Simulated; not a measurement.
# F6TaPd, r2SCAN: a self-consistent calculation at fixed positions

Program: an electronic-structure code (development build), plane waves with its own PAW datasets. The cell is a known structure type with other elements put in, then strained and with its atoms displaced. It was generated, and needn't be a real material.

## Input

Lengths are in Å, energies in eV and positions fractional. Keys for the starting density, mixing and convergence are left out.

```yaml
crystal:
  lattice:
    - [2.555541, 4.41796, 0.004577]
    - [-2.565867, 4.423922, 0.009646]
    - [-0.001131, -2.939884, 4.608011]
  atoms:
    - { symbol: F, position: [0.232146, 0.666747, 0.740804] }
    - { symbol: F, position: [0.96009, 0.221586, 0.796054] }
    - { symbol: F, position: [0.614423, 0.944455, 0.760063] }
    - { symbol: F, position: [0.813441, 0.369549, 0.232619] }
    - { symbol: F, position: [0.127492, 0.747459, 0.287357] }
    - { symbol: F, position: [0.348957, 0.101988, 0.192771] }
    - { symbol: Ta, position: [0.529452, 0.469504, 0.519974] }
    - { symbol: Pd, position: [0.980393, 0.014803, 0.979364] }
kpoints:
  mp_grid: { grid: [4, 4, 4], shift: [0.0, 0.5, 0.0] }
magnetization:
  spin_polarized: false
scf:
  occupations: { method: fermi_dirac }
  lower_state_search: "off"
hamiltonian:
  pseudopotentials: { kind: paw }
  xc: r2scan
total_charge: -1
basis:
  ecutwfc: 500
```

## Result

- Free energy: -21774.2824 eV per cell, -2721.7853 eV per atom (its zero depends on the PAW datasets)
- Energy extrapolated to zero smearing: -21774.1887 eV per cell
- Valence electrons: 74
- k-points at the start of the run: 32
- Spin: not polarised

Electrons near each atom are the smooth valence density's integral over a sphere (radii in Å: F 0.96, Ta 1.40, Pd 1.40). The spheres may overlap, only waves up to 11 Å⁻¹ are summed, and the values aren't ionic charges.

| Atom | Electrons |
|---|---|
| F 1 | 6.88 |
| F 2 | 6.97 |
| F 3 | 6.86 |
| F 4 | 6.87 |
| F 5 | 6.77 |
| F 6 | 6.85 |
| Ta 7 | 11.28 |
| Pd 8 | 19.48 |

Long-wave Fourier components of the smooth valence density, as its integral over the cell times exp(-iG·r), in electrons:

| h k l | d, Å | Re | Im |
|---|---|---|---|
| 0 0 1 | 4.613 | 8.53 | 3.30 |
| 0 1 0 | 4.229 | 9.94 | -3.54 |
| 1 0 0 | 4.216 | 10.5 | -1.03 |
| 1 1 -1 | 4.207 | 6.26 | -6.86 |
| 1 1 0 | 3.731 | 23.9 | -2.28 |
| 1 0 -1 | 3.729 | 23.4 | 1.76 |
| 0 1 -1 | 3.729 | 26.0 | -8.74 |
| 0 1 1 | 2.732 | 15.6 | -0.67 |
| 1 0 1 | 2.726 | 13.2 | 0.48 |
| 1 1 -2 | 2.720 | 14.3 | -3.87 |
| 1 -1 0 | 2.561 | -0.67 | 1.36 |
| 1 2 -1 | 2.557 | 5.29 | -0.28 |
| 2 1 -1 | 2.552 | 0.03 | 3.11 |
| 1 1 1 | 2.349 | -0.39 | -0.53 |

This state isn't known to be the ground state.
